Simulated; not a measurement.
# Bi4Cu4, PBE: a self-consistent calculation at fixed positions

Program: an electronic-structure code (development build), plane waves with its own PAW datasets. The cell is strained, with displaced atoms. It was generated, and needn't be a real material.

## Input

Lengths are in Å, energies in eV and positions fractional. Keys for the starting density, mixing and convergence are left out.

```yaml
crystal:
  lattice:
    - [5.225095, 0.000801, -0.000989]
    - [0.000653, 4.261256, 0.00013]
    - [-0.0015, 0.000243, 7.929463]
  atoms:
    - { symbol: Bi, position: [0.245306, 0.516062, 0.176684] }
    - { symbol: Bi, position: [0.735089, 0.515676, 0.815279] }
    - { symbol: Cu, position: [0.245227, 0.000465, 0.416713] }
    - { symbol: Cu, position: [0.750334, 0.988617, 0.579565] }
    - { symbol: Bi, position: [0.258757, 0.007005, 0.756802] }
    - { symbol: Bi, position: [0.744495, 0.989106, 0.236998] }
    - { symbol: Cu, position: [0.001445, 0.492101, 0.495795] }
    - { symbol: Cu, position: [0.500961, 0.499453, 0.50035] }
kpoints:
  mp_grid: { grid: [4, 4, 3], shift: [0.5, 0.5, 0.0] }
magnetization:
  spin_polarized: false
scf:
  occupations: { method: fermi_dirac }
  lower_state_search: "off"
hamiltonian:
  pseudopotentials: { kind: paw }
  xc: pbe
basis:
  ecutwfc: 420
```

## Result

- Free energy: -76086.5320 eV per cell, -9510.8165 eV per atom (its zero depends on the PAW datasets)
- Energy extrapolated to zero smearing: -76086.4940 eV per cell
- Valence electrons: 136
- k-points at the start of the run: 24
- Spin: not polarised

Electrons near each atom are the smooth valence density's integral over a sphere (radii in Å: Bi 1.40, Cu 1.40). The spheres may overlap, only waves up to 11 Å⁻¹ are summed, and the values aren't ionic charges.

| Atom | Electrons |
|---|---|
| Bi 1 | 12.78 |
| Bi 2 | 12.79 |
| Cu 3 | 18.61 |
| Cu 4 | 18.62 |
| Bi 5 | 12.78 |
| Bi 6 | 12.76 |
| Cu 7 | 18.58 |
| Cu 8 | 18.59 |

Long-wave Fourier components of the smooth valence density, as the integral over the cell of the density times exp(-iG·r), in electrons:

| h k l | d, Å | Re | Im |
|---|---|---|---|
| 0 0 1 | 7.929 | -55.1 | -0.49 |
| 1 0 0 | 5.225 | -1.26 | -0.08 |
| 1 0 -1 | 4.364 | 13.5 | 1.90 |
| 1 0 1 | 4.362 | -15.0 | -2.37 |
| 0 1 0 | 4.261 | 0.02 | 2.62 |
| 0 0 2 | 3.965 | 16.2 | -0.26 |
| 0 1 1 | 3.754 | -2.34 | 0.60 |
| 0 1 -1 | 3.753 | -3.33 | 0.86 |
| 1 1 0 | 3.303 | -1.80 | -0.72 |
| 1 -1 0 | 3.302 | 2.37 | 0.79 |
| 1 0 -2 | 3.159 | -13.5 | -0.45 |
| 1 0 2 | 3.158 | 16.2 | 0.47 |
| 1 1 -1 | 3.049 | -15.4 | 1.94 |
| 1 1 1 | 3.049 | 16.7 | 0.37 |

This state isn't known to be the ground state.
